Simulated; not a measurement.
# WBa2O6Co, r2SCAN +U: a self-consistent calculation at fixed positions

Program: an electronic-structure code (development build), plane waves with its own PAW datasets. The cell is a known structure type with other elements put in, at an estimated volume. It was generated, and needn't be a real material.

## Input

Lengths are in Å, energies in eV and positions fractional. Keys for the starting density, mixing and convergence are left out.

```yaml
crystal:
  lattice:
    - [0.0, 4.023158, 4.023158]
    - [4.023158, 0.0, 4.023158]
    - [4.023158, 4.023158, 0.0]
  atoms:
    - { symbol: W, position: [0.0, 0.0, 0.0], spin: 1.0 }
    - { symbol: Ba, position: [0.25, 0.25, 0.25] }
    - { symbol: Ba, position: [0.75, 0.75, 0.75] }
    - { symbol: O, position: [0.75, 0.25, 0.25] }
    - { symbol: O, position: [0.25, 0.75, 0.25] }
    - { symbol: O, position: [0.25, 0.75, 0.75] }
    - { symbol: O, position: [0.75, 0.25, 0.75] }
    - { symbol: O, position: [0.25, 0.25, 0.75] }
    - { symbol: O, position: [0.75, 0.75, 0.25] }
    - { symbol: Co, position: [0.5, 0.5, 0.5], spin: 3.0 }
kpoints:
  mp_grid: { grid: [4, 4, 4], shift: [0.0, 0.0, 0.0] }
magnetization:
  spin_polarized: true
scf:
  occupations: { method: fermi_dirac, width: 0.0142 }
hamiltonian:
  pseudopotentials: { kind: paw }
  xc: r2scan
  hubbard:
    projectors: all-electron-ortho-atomic
    sites:
      - { species: Co, l: d, u_eff: 5.14 }
      - { species: W, l: d, u_eff: 2.93 }
      - { species: O, l: p, u_eff: 0.0 }
    v: [{ species: [Co, O], l: [d, p], v: 0.94, r_cut: 2.414 }]
basis:
  ecutwfc: 500
```

## Result

- Free energy: -30874.7315 eV per cell, -3087.4732 eV per atom (its zero depends on the PAW datasets)
- Energy extrapolated to zero smearing: -30874.7315 eV per cell
- Valence electrons: 87
- k-points at the start of the run: 36 (the crystal's symmetry wasn't imposed)
- Spin: collinear
- Total spin moment of the cell: about 3.0 μB

Electrons near each atom are the smooth valence density's integral over a sphere (radii in Å: W 1.40, Ba 1.40, O 0.95, Co 1.39). The spheres may overlap, only waves up to 11 Å⁻¹ are summed, and the values aren't ionic charges. The spin moments are the program's own, from other spheres that don't overlap.

| Atom | Electrons | Spin moment, μB |
|---|---|---|
| W 1 | 12.71 | 0.03 |
| Ba 2 | 7.39 | 0.00 |
| Ba 3 | 7.39 | 0.00 |
| O 4 | 5.76 | 0.03 |
| O 5 | 5.76 | 0.03 |
| O 6 | 5.76 | 0.03 |
| O 7 | 5.76 | 0.03 |
| O 8 | 5.76 | 0.03 |
| O 9 | 5.76 | 0.03 |
| Co 10 | 16.87 | 2.60 |

Long-wave Fourier components of the smooth valence density, as its integral over the cell times exp(-iG·r), in electrons:

| h k l | d, Å | Re | Im |
|---|---|---|---|
| 0 0 1 | 4.646 | -4.51 | 0.00 |
| 0 1 0 | 4.646 | -4.53 | 0.00 |
| 1 0 0 | 4.646 | -4.51 | 0.00 |
| 1 1 1 | 4.646 | -4.51 | 0.00 |
| 0 1 1 | 4.023 | 23.0 | 0.00 |
| 1 0 1 | 4.023 | 23.0 | 0.00 |
| 1 1 0 | 4.023 | 23.0 | 0.00 |
| 0 1 -1 | 2.845 | 16.2 | 0.00 |
| 1 0 -1 | 2.845 | 16.1 | 0.00 |
| 1 1 2 | 2.845 | 16.1 | 0.00 |
| 1 2 1 | 2.845 | 16.2 | 0.00 |
| 1 -1 0 | 2.845 | 16.2 | 0.00 |
| 2 1 1 | 2.845 | 16.1 | 0.00 |
| 0 1 2 | 2.426 | -5.64 | 0.00 |

This state isn't known to be the ground state.
